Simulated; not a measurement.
# Ir5Ga6Re, r2SCAN: a self-consistent calculation at fixed positions

Program: an electronic-structure code (development build), plane waves with its own PAW datasets. The cell is a known structure type with other elements put in, at an estimated volume. It was generated, and needn't be a real material.

## Input

Lengths are in Å, energies in eV and positions fractional. Keys for the starting density, mixing and convergence are left out.

```yaml
crystal:
  lattice:
    - [2.9565752, 5.09389292, 0.0]
    - [2.9565752, -5.09389292, 0.0]
    - [2.03008933, 0.0, -5.50576854]
  atoms:
    - { symbol: Ir, position: [0.6686, 0.3314, 0.0] }
    - { symbol: Ir, position: [0.3314, 0.6686, 0.0] }
    - { symbol: Ir, position: [0.8238, 0.1762, 0.5] }
    - { symbol: Ir, position: [0.1762, 0.8238, 0.5] }
    - { symbol: Ga, position: [0.6184, 0.9228, 0.2361] }
    - { symbol: Ga, position: [0.0772, 0.3816, 0.7639] }
    - { symbol: Ga, position: [0.3816, 0.0772, 0.7639] }
    - { symbol: Ga, position: [0.9228, 0.6184, 0.2361] }
    - { symbol: Ga, position: [0.7756, 0.7756, 0.7723] }
    - { symbol: Ga, position: [0.2244, 0.2244, 0.2277] }
    - { symbol: Ir, position: [0.5, 0.5, 0.5] }
    - { symbol: Re, position: [0.0, 0.0, 0.0] }
kpoints:
  mp_grid: { grid: [4, 4, 3], shift: [0.0, 0.0, 0.0] }
magnetization:
  spin_polarized: false
scf:
  occupations: { method: fermi_dirac }
  lower_state_search: "off"
hamiltonian:
  pseudopotentials: { kind: paw }
  xc: r2scan
basis:
  ecutwfc: 500
```

## Result

- Free energy: -93356.7297 eV per cell, -7779.7275 eV per atom (its zero depends on the PAW datasets)
- Energy extrapolated to zero smearing: -93356.6307 eV per cell
- Valence electrons: 178
- k-points at the start of the run: 17
- Spin: not polarised

Electrons near each atom are the smooth valence density's integral over a sphere (radii in Å: Ir 1.40, Ga 1.40, Re 1.40). The spheres may overlap, only waves up to 11 Å⁻¹ are summed, and the values aren't ionic charges.

| Atom | Electrons |
|---|---|
| Ir 1 | 16.30 |
| Ir 2 | 16.30 |
| Ir 3 | 16.21 |
| Ir 4 | 16.21 |
| Ga 5 | 13.22 |
| Ga 6 | 13.22 |
| Ga 7 | 13.22 |
| Ga 8 | 13.22 |
| Ga 9 | 13.07 |
| Ga 10 | 13.07 |
| Ir 11 | 16.25 |
| Re 12 | 14.96 |

Long-wave Fourier components of the smooth valence density, as its integral over the cell times exp(-iG·r), in electrons:

| h k l | d, Å | Re | Im |
|---|---|---|---|
| 0 0 1 | 5.506 | 5.25 | 0.00 |
| 1 -1 0 | 5.094 | 2.11 | 0.00 |
| 0 1 0 | 4.872 | 3.79 | 0.00 |
| 1 0 0 | 4.872 | 3.79 | 0.00 |
| 0 1 1 | 4.366 | 4.02 | 0.00 |
| 1 0 1 | 4.366 | 4.02 | 0.00 |
| 1 -1 1 | 3.739 | 1.72 | 0.00 |
| 1 -1 -1 | 3.739 | 1.72 | 0.00 |
| 0 1 -1 | 3.198 | -2.74 | 0.00 |
| 1 0 -1 | 3.198 | -2.74 | 0.00 |
| 1 1 1 | 2.916 | -3.45 | 0.00 |
| 1 -2 0 | 2.896 | -2.86 | 0.00 |
| 2 -1 0 | 2.896 | -2.86 | 0.00 |
| 0 1 2 | 2.787 | -8.93 | 0.00 |

This state isn't known to be the ground state.
